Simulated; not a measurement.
# La2Cu4, PBE: a self-consistent calculation at fixed positions

Program: an electronic-structure code (development build), plane waves with its own PAW datasets. The cell is a known structure type with other elements put in, at an estimated volume. It was generated, and needn't be a real material.

## Input

Lengths are in Å, energies in eV and positions fractional. Keys for the starting density, mixing and convergence are left out.

```yaml
crystal:
  lattice:
    - [0.0, 3.774562, 3.774562]
    - [3.774562, 0.0, 3.774562]
    - [3.774562, 3.774562, 0.0]
  atoms:
    - { symbol: La, position: [0.0, 0.0, 0.0] }
    - { symbol: La, position: [0.25, 0.25, 0.25] }
    - { symbol: Cu, position: [0.625, 0.625, 0.625] }
    - { symbol: Cu, position: [0.125, 0.625, 0.625] }
    - { symbol: Cu, position: [0.625, 0.625, 0.125] }
    - { symbol: Cu, position: [0.625, 0.125, 0.625] }
kpoints:
  mp_grid: { grid: [4, 4, 4], shift: [0.0, 0.0, 0.0] }
magnetization:
  spin_polarized: false
scf:
  occupations: { method: fermi_dirac }
  lower_state_search: "off"
hamiltonian:
  pseudopotentials: { kind: paw }
  xc: pbe
basis:
  ecutwfc: 420
```

## Result

- Free energy: -39001.2858 eV per cell, -6500.2143 eV per atom (its zero depends on the PAW datasets)
- Energy extrapolated to zero smearing: -39001.1776 eV per cell
- Valence electrons: 98
- k-points at the start of the run: 8
- Spin: not polarised

Electrons near each atom are the smooth valence density's integral over a sphere (radii in Å: La 1.40, Cu 1.40). The spheres may overlap, only waves up to 11 Å⁻¹ are summed, and the values aren't ionic charges.

| Atom | Electrons |
|---|---|
| La 1 | 8.56 |
| La 2 | 8.56 |
| Cu 3 | 18.59 |
| Cu 4 | 18.59 |
| Cu 5 | 18.59 |
| Cu 6 | 18.59 |

Long-wave Fourier components of the smooth valence density, as the integral over the cell of the density times exp(-iG·r), in electrons:

| h k l | d, Å | Re | Im |
|---|---|---|---|
| 0 0 1 | 4.359 | -16.9 | 16.9 |
| 0 1 0 | 4.359 | -16.9 | 16.9 |
| 1 0 0 | 4.359 | -16.9 | 16.9 |
| 1 1 1 | 4.359 | -16.9 | -16.9 |
| 0 1 -1 | 2.669 | 6.34 | 0.00 |
| 1 0 -1 | 2.669 | 6.34 | 0.00 |
| 1 1 2 | 2.669 | 6.34 | 0.00 |
| 1 2 1 | 2.669 | 6.34 | 0.00 |
| 1 -1 0 | 2.669 | 6.34 | 0.00 |
| 2 1 1 | 2.669 | 6.34 | 0.00 |
| 0 1 2 | 2.276 | 19.8 | 19.8 |
| 0 2 1 | 2.276 | 19.8 | 19.8 |
| 1 0 2 | 2.276 | 19.8 | 19.8 |
| 1 1 -1 | 2.276 | 19.8 | -19.8 |

This state isn't known to be the ground state.
